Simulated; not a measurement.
# Pt4S5K2, r2SCAN: a self-consistent calculation at fixed positions

Program: an electronic-structure code (development build), plane waves with its own PAW datasets. The cell is a crystal's, with a point defect. It was generated, and needn't be a real material.

## Input

Lengths are in Å, energies in eV and positions fractional. Keys for the starting density, mixing and convergence are left out.

```yaml
crystal:
  lattice:
    - [7.33151, 0.11359, -0.05098]
    - [-3.567383, 5.779212, -0.054752]
    - [-3.679363, 1.804209, 6.088511]
  atoms:
    - { symbol: Pt, position: [0.999485, 0.493834, 0.506523] }
    - { symbol: Pt, position: [0.494113, 0.006613, 0.495282] }
    - { symbol: Pt, position: [0.007139, 0.999978, 0.500358] }
    - { symbol: S, position: [0.736978, 0.773164, 0.684145] }
    - { symbol: S, position: [0.231562, 0.27203, 0.692255] }
    - { symbol: S, position: [0.274384, 0.736551, 0.314389] }
    - { symbol: S, position: [0.769186, 0.723494, 0.316309] }
    - { symbol: S, position: [0.277567, 0.233514, 0.313527] }
    - { symbol: K, position: [0.701931, 0.301367, 0.093943] }
    - { symbol: K, position: [0.30937, 0.707967, 0.897559] }
    - { symbol: Pt, position: [0.501029, 0.506954, 0.498291] }
kpoints:
  mp_grid: { grid: [3, 3, 3], shift: [0.0, 0.0, 0.5] }
magnetization:
  spin_polarized: false
scf:
  occupations: { method: fermi_dirac }
  lower_state_search: "off"
hamiltonian:
  pseudopotentials: { kind: paw }
  xc: r2scan
basis:
  ecutwfc: 500
```

## Result

- Free energy: -57767.0733 eV per cell, -5251.5521 eV per atom (its zero depends on the PAW datasets)
- Energy extrapolated to zero smearing: -57767.0644 eV per cell
- Valence electrons: 120
- k-points at the start of the run: 14
- Spin: not polarised

Electrons near each atom are the smooth valence density's integral over a sphere (radii in Å: Pt 1.40, S 1.32, K 1.40). The spheres may overlap, only waves up to 11 Å⁻¹ are summed, and the values aren't ionic charges.

| Atom | Electrons |
|---|---|
| Pt 1 | 17.03 |
| Pt 2 | 17.17 |
| Pt 3 | 17.31 |
| S 4 | 5.61 |
| S 5 | 5.60 |
| S 6 | 5.55 |
| S 7 | 5.62 |
| S 8 | 5.68 |
| K 9 | 7.85 |
| K 10 | 7.86 |
| Pt 11 | 17.45 |

Long-wave Fourier components of the smooth valence density, as its integral over the cell times exp(-iG·r), in electrons:

| h k l | d, Å | Re | Im |
|---|---|---|---|
| 0 0 1 | 6.088 | -60.3 | -4.01 |
| 1 0 0 | 5.904 | -5.56 | -5.65 |
| 1 -1 -1 | 5.796 | -6.28 | -3.45 |
| 0 1 0 | 5.600 | -4.75 | 4.19 |
| 1 0 -1 | 5.250 | -7.26 | 0.94 |
| 1 -1 0 | 5.089 | 1.77 | -0.04 |
| 0 1 1 | 4.856 | -6.70 | -1.61 |
| 2 -1 -1 | 3.664 | 8.49 | -1.05 |
| 1 -1 -2 | 3.654 | -5.46 | 0.46 |
| 1 0 1 | 3.650 | 0.48 | 3.77 |
| 0 1 -1 | 3.644 | 0.82 | -0.96 |
| 1 1 0 | 3.481 | 1.58 | -2.25 |
| 1 -2 -1 | 3.390 | 8.04 | 2.58 |
| 1 0 -2 | 3.197 | -12.1 | 4.58 |

This state isn't known to be the ground state.
